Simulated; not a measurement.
# Mn2Ge2O6, r2SCAN +U: a self-consistent calculation at fixed positions

Program: an electronic-structure code (development build), plane waves with its own PAW datasets. The cell is a slab in vacuum. It was generated, and needn't be a real material.

## Input

Lengths are in Å, energies in eV and positions fractional. Keys for the starting density, mixing and convergence are left out.

```yaml
crystal:
  lattice:
    - [4.820643, 0.0, 0.0]
    - [-0.013863, 5.446679, 0.0]
    - [0.0, 0.0, 11.710031]
  atoms:
    - { symbol: Mn, position: [0.306681, 0.34255, 0.210758], spin: 4.5 }
    - { symbol: Mn, position: [0.261053, 0.969304, 0.025278], spin: 4.5 }
    - { symbol: Ge, position: [0.815013, 0.480111, 0.036072], spin: 0.0 }
    - { symbol: Ge, position: [0.805289, 0.844354, 0.219937], spin: 0.0 }
    - { symbol: O, position: [0.584487, 0.110188, 0.273747], spin: 0.0 }
    - { symbol: O, position: [0.147802, 0.981713, 0.205643], spin: 0.0 }
    - { symbol: O, position: [0.640159, 0.856163, 0.065635], spin: 0.0 }
    - { symbol: O, position: [0.471728, 0.632888, 0.282084], spin: 0.0 }
    - { symbol: O, position: [0.458822, 0.316326, 0.047331], spin: 0.0 }
    - { symbol: O, position: [0.914276, 0.506939, 0.185386], spin: 0.0 }
kpoints:
  mp_grid: { grid: [4, 4, 1], shift: [0.0, 0.0, 0.0] }
magnetization:
  spin_polarized: true
scf:
  occupations: { method: fermi_dirac }
hamiltonian:
  pseudopotentials: { kind: paw }
  xc: r2scan
  hubbard:
    projectors: all-electron-ortho-atomic
    sites: [{ species: Mn, l: d, u_eff: 2.79 }]
basis:
  ecutwfc: 500
```

## Result

- Free energy: -19818.5851 eV per cell, -1981.8585 eV per atom (its zero depends on the PAW datasets)
- Energy extrapolated to zero smearing: -19818.5407 eV per cell
- Valence electrons: 94
- k-points at the start of the run: 10
- Spin: collinear
- Total spin moment of the cell: about 8.0 μB

Electrons near each atom are the smooth valence density's integral over a sphere (radii in Å: Mn 1.40, Ge 1.40, O 0.95). The spheres may overlap, only waves up to 11 Å⁻¹ are summed, and the values aren't ionic charges. The spin moments are the program's own, from other spheres that don't overlap.

| Atom | Electrons | Spin moment, μB |
|---|---|---|
| Mn 1 | 14.42 | 3.65 |
| Mn 2 | 13.89 | 4.03 |
| Ge 3 | 13.23 | 0.00 |
| Ge 4 | 13.66 | 0.02 |
| O 5 | 5.57 | -0.39 |
| O 6 | 5.68 | -0.07 |
| O 7 | 5.67 | 0.01 |
| O 8 | 5.46 | -0.63 |
| O 9 | 5.68 | 0.00 |
| O 10 | 5.75 | -0.07 |

Long-wave Fourier components of the smooth valence density, as its integral over the cell times exp(-iG·r), in electrons:

| h k l | d, Å | Re | Im |
|---|---|---|---|
| 0 0 1 | 11.710 | 46.4 | -59.5 |
| 0 0 2 | 5.855 | -9.90 | -30.8 |
| 0 1 0 | 5.447 | 1.93 | 0.66 |
| 0 1 1 | 4.939 | 1.60 | -1.41 |
| 0 1 -1 | 4.939 | -0.21 | -0.04 |
| 1 0 0 | 4.821 | -7.73 | 0.50 |
| 1 0 1 | 4.458 | 0.69 | 4.47 |
| 1 0 -1 | 4.458 | -1.41 | -5.31 |
| 0 1 2 | 3.988 | -0.67 | 0.42 |
| 0 1 -2 | 3.988 | 0.94 | -2.40 |
| 0 0 3 | 3.903 | 6.66 | 10.5 |
| 1 0 2 | 3.721 | 0.69 | -4.09 |
| 1 0 -2 | 3.721 | -0.53 | 3.71 |
| 1 -1 0 | 3.614 | 12.8 | -17.4 |

This state isn't known to be the ground state.
